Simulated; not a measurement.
# Mg2Ge2Li, PBE: a self-consistent calculation at fixed positions

Program: an electronic-structure code (development build), plane waves with its own PAW datasets. The cell is a known structure type with other elements put in, then strained and with its atoms displaced. It was generated, and needn't be a real material.

## Input

Lengths are in Å, energies in eV and positions fractional. Keys for the starting density, mixing and convergence are left out.

```yaml
crystal:
  lattice:
    - [0.036074, 4.19295, 0.019935]
    - [4.240313, 0.036074, -0.026544]
    - [2.170393, 2.09033, -5.200646]
  atoms:
    - { symbol: Mg, position: [0.769769, 0.267143, 0.501973] }
    - { symbol: Mg, position: [0.289062, 0.769527, 0.483089] }
    - { symbol: Ge, position: [0.369152, 0.387296, 0.227676] }
    - { symbol: Ge, position: [0.602302, 0.640333, 0.772555] }
    - { symbol: Li, position: [0.018229, 0.971643, 0.036891] }
kpoints:
  mp_grid: { grid: [5, 5, 4], shift: [0.0, 0.0, 0.5] }
magnetization:
  spin_polarized: false
scf:
  occupations: { method: fermi_dirac }
  lower_state_search: "off"
hamiltonian:
  pseudopotentials: { kind: paw }
  xc: pbe
basis:
  ecutwfc: 420
```

## Result

- Free energy: -12642.1106 eV per cell, -2528.4221 eV per atom (its zero depends on the PAW datasets)
- Energy extrapolated to zero smearing: -12642.0896 eV per cell
- Valence electrons: 51
- k-points at the start of the run: 50
- Spin: not polarised

Electrons near each atom are the smooth valence density's integral over a sphere (radii in Å: Mg 1.40, Ge 1.40, Li 1.40). The spheres may overlap, only waves up to 11 Å⁻¹ are summed, and the values aren't ionic charges.

| Atom | Electrons |
|---|---|
| Mg 1 | 9.34 |
| Mg 2 | 9.33 |
| Ge 3 | 13.27 |
| Ge 4 | 13.20 |
| Li 5 | 2.44 |

Long-wave Fourier components of the smooth valence density, as its integral over the cell times exp(-iG·r), in electrons:

| h k l | d, Å | Re | Im |
|---|---|---|---|
| 0 0 1 | 5.197 | -11.5 | -1.36 |
| 0 1 1 | 3.943 | -15.0 | 1.41 |
| 0 1 0 | 3.908 | -13.3 | 1.71 |
| 1 0 0 | 3.901 | -15.3 | -1.57 |
| 1 0 1 | 3.875 | -14.9 | -2.24 |
| 1 1 1 | 3.007 | 7.30 | 3.31 |
| 1 -1 0 | 2.956 | 6.49 | 3.81 |
| 0 1 2 | 2.699 | 8.86 | -1.21 |
| 1 0 -1 | 2.683 | 13.5 | 0.78 |
| 0 1 -1 | 2.666 | 11.7 | -0.14 |
| 1 0 2 | 2.658 | 11.8 | -0.10 |
| 1 1 2 | 2.605 | 18.7 | -3.39 |
| 1 1 0 | 2.600 | 15.0 | -3.80 |
| 0 0 2 | 2.598 | -2.45 | 0.51 |

This state isn't known to be the ground state.
